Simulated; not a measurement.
# F12Sb2Ba, PBE: a self-consistent calculation at fixed positions

Program: an electronic-structure code (development build), plane waves with its own PAW datasets. The cell matches entry 1536716 of the Crystallography Open Database, at 0.971 times its volume per atom.

## Input

Lengths are in Å, energies in eV and positions fractional. Keys for the starting density, mixing and convergence are left out.

```yaml
crystal:
  lattice:
    - [4.837915, 0.0, 0.0]
    - [-2.242188, 4.497132, 0.0]
    - [-1.520323, -3.180605, 7.782655]
  atoms:
    - { symbol: F, position: [0.297, 0.864, 0.515] }
    - { symbol: Sb, position: [0.898, 0.617, 0.395] }
    - { symbol: Sb, position: [0.578, 0.264, 0.896] }
    - { symbol: F, position: [0.18, 0.017, 0.771] }
    - { symbol: F, position: [0.797, 0.852, 0.515] }
    - { symbol: F, position: [0.477, 0.5, 0.021] }
    - { symbol: F, position: [0.633, 0.482, 0.771] }
    - { symbol: F, position: [0.679, 0.029, 0.771] }
    - { symbol: F, position: [0.999, 0.382, 0.27] }
    - { symbol: F, position: [0.501, 0.37, 0.27] }
    - { symbol: F, position: [0.522, 0.047, 0.021] }
    - { symbol: F, position: [0.953, 0.835, 0.27] }
    - { symbol: F, position: [0.975, 0.511, 0.021] }
    - { symbol: Ba, position: [0.0, 0.0, 0.0] }
    - { symbol: F, position: [0.843, 0.4, 0.515] }
kpoints:
  mp_grid: { grid: [5, 4, 3], shift: [0.5, 0.5, 0.0] }
magnetization:
  spin_polarized: false
scf:
  occupations: { method: fermi_dirac }
  lower_state_search: "off"
hamiltonian:
  pseudopotentials: { kind: paw }
  xc: pbe
basis:
  ecutwfc: 420
```

## Result

- Free energy: -28604.4488 eV per cell, -1906.9633 eV per atom (its zero depends on the PAW datasets)
- Energy extrapolated to zero smearing: -28604.4488 eV per cell
- Valence electrons: 124
- k-points at the start of the run: 30
- Spin: not polarised

Electrons near each atom are the smooth valence density's integral over a sphere (radii in Å: F 0.96, Sb 1.40, Ba 1.40). The spheres may overlap, only waves up to 11 Å⁻¹ are summed, and the values aren't ionic charges.

| Atom | Electrons |
|---|---|
| F 1 | 6.97 |
| Sb 2 | 18.51 |
| Sb 3 | 18.32 |
| F 4 | 6.99 |
| F 5 | 6.98 |
| F 6 | 6.98 |
| F 7 | 6.96 |
| F 8 | 6.98 |
| F 9 | 6.98 |
| F 10 | 6.98 |
| F 11 | 7.01 |
| F 12 | 6.98 |
| F 13 | 6.99 |
| Ba 14 | 7.74 |
| F 15 | 6.98 |

Long-wave Fourier components of the smooth valence density, as the integral over the cell of the density times exp(-iG·r), in electrons:

| h k l | d, Å | Re | Im |
|---|---|---|---|
| 0 0 1 | 7.783 | 7.92 | -0.97 |
| 0 1 -1 | 4.434 | -5.75 | -39.4 |
| 1 0 -1 | 4.246 | -17.4 | 15.1 |
| 1 -1 0 | 4.188 | -4.97 | -34.4 |
| 0 1 0 | 4.163 | -6.58 | -4.73 |
| 1 0 0 | 4.077 | 3.64 | 23.9 |
| 0 0 2 | 3.891 | 10.8 | 21.2 |
| 1 -1 1 | 3.743 | 3.26 | -0.55 |
| 1 -1 -1 | 3.635 | 2.49 | 3.29 |
| 0 1 -2 | 3.603 | -6.29 | 15.5 |
| 1 0 -2 | 3.455 | 10.5 | 1.90 |
| 0 1 1 | 3.201 | 9.54 | -3.46 |
| 1 0 1 | 3.197 | -20.2 | -21.9 |
| 1 -1 2 | 2.902 | 3.11 | -0.20 |

This state isn't known to be the ground state.
